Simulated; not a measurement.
# O6Ba2MoCo, a composed functional +U: a self-consistent calculation at fixed positions

Program: an electronic-structure code (development build), plane waves with its own PAW datasets. The cell is a slab in vacuum. It was generated, and needn't be a real material.

## Input

Lengths are in Å, energies in eV and positions fractional. Keys for the starting density, mixing and convergence are left out.

```yaml
crystal:
  lattice:
    - [5.731083, 0.0, 0.0]
    - [2.597747, 5.026094, 0.0]
    - [0.0, 0.0, 20.70760853]
  atoms:
    - { symbol: O, position: [0.763625, 0.333612, 0.41263291], spin: 0.0 }
    - { symbol: O, position: [0.930091, 0.997965, 0.53099767], spin: 0.0 }
    - { symbol: O, position: [0.460599, 0.993548, 0.52634343], spin: 0.0 }
    - { symbol: O, position: [0.301707, 0.29533, 0.41047714], spin: 0.0 }
    - { symbol: O, position: [0.92769, 0.502574, 0.5254481], spin: 0.0 }
    - { symbol: O, position: [0.29754, 0.778706, 0.41252089], spin: 0.0 }
    - { symbol: Ba, position: [0.430429, 0.519071, 0.52513278], spin: 0.0 }
    - { symbol: Ba, position: [0.796565, 0.804922, 0.4162325], spin: 0.0 }
    - { symbol: Mo, position: [0.767774, 0.847951, 0.58952286], spin: 2.0 }
    - { symbol: Co, position: [0.128813, 0.147449, 0.46710878], spin: 3.0 }
kpoints:
  mp_grid: { grid: [4, 4, 1], shift: [0.5, 0.5, 0.0] }
magnetization:
  spin_polarized: true
scf:
  occupations: { method: gaussian, width: 0.0119 }
hamiltonian:
  pseudopotentials: { kind: paw }
  xc: { exchange: r2scan, correlation: pbesol }
  hubbard:
    projectors: all-electron-ortho-atomic
    sites: [{ species: Co, l: d, u_eff: 5.12 }]
efield:
  axis: 3
  dipole_correction: true
  amplitude: -0.275
basis:
  ecutwfc: 500
```

## Result

- Free energy: -25473.4292 eV per cell, -2547.3429 eV per atom (its zero depends on the PAW datasets)
- Energy extrapolated to zero smearing: -25473.4292 eV per cell
- Valence electrons: 87
- k-points at the start of the run: 8
- Spin: collinear
- Total spin moment of the cell: about 3.0 μB

Electrons near each atom are the smooth valence density's integral over a sphere (radii in Å: O 0.95, Ba 1.40, Mo 1.40, Co 1.39). The spheres may overlap, only waves up to 11 Å⁻¹ are summed, and the values aren't ionic charges. The spin moments are the program's own, from other spheres that don't overlap.

| Atom | Electrons | Spin moment, μB |
|---|---|---|
| O 1 | 5.39 | -0.94 |
| O 2 | 5.67 | 0.01 |
| O 3 | 5.67 | 0.02 |
| O 4 | 5.43 | -0.80 |
| O 5 | 5.61 | -0.05 |
| O 6 | 5.44 | -0.71 |
| Ba 7 | 7.36 | 0.00 |
| Ba 8 | 7.34 | 0.01 |
| Mo 9 | 12.54 | 1.33 |
| Co 10 | 16.32 | 2.48 |

Eigenvalues of the Hubbard occupation matrices (spin up; spin down):

- Co 10 3d: 0.96 0.96 0.99 1.00 1.00; 0.03 0.09 0.11 0.99 0.99

Long-wave Fourier components of the smooth valence density, as its integral over the cell times exp(-iG·r), in electrons:

| h k l | d, Å | Re | Im |
|---|---|---|---|
| 0 0 1 | 20.708 | -79.1 | -5.81 |
| 0 0 2 | 10.354 | 58.3 | 9.62 |
| 0 0 3 | 6.902 | -32.0 | -9.99 |
| 0 0 4 | 5.177 | 8.22 | 6.70 |
| 1 0 0 | 5.091 | 9.23 | 1.87 |
| 0 1 0 | 5.026 | 13.3 | -0.35 |
| 1 0 1 | 4.944 | -16.9 | -0.99 |
| 1 0 -1 | 4.944 | -1.11 | 0.41 |
| 0 1 1 | 4.884 | -18.9 | 4.06 |
| 0 1 -1 | 4.884 | -5.53 | -0.69 |
| 1 1 0 | 4.863 | -10.1 | -5.80 |
| 1 1 1 | 4.735 | 2.47 | 3.13 |
| 1 1 -1 | 4.735 | 15.0 | 10.5 |
| 1 0 2 | 4.569 | 21.9 | -1.94 |

This state isn't known to be the ground state.
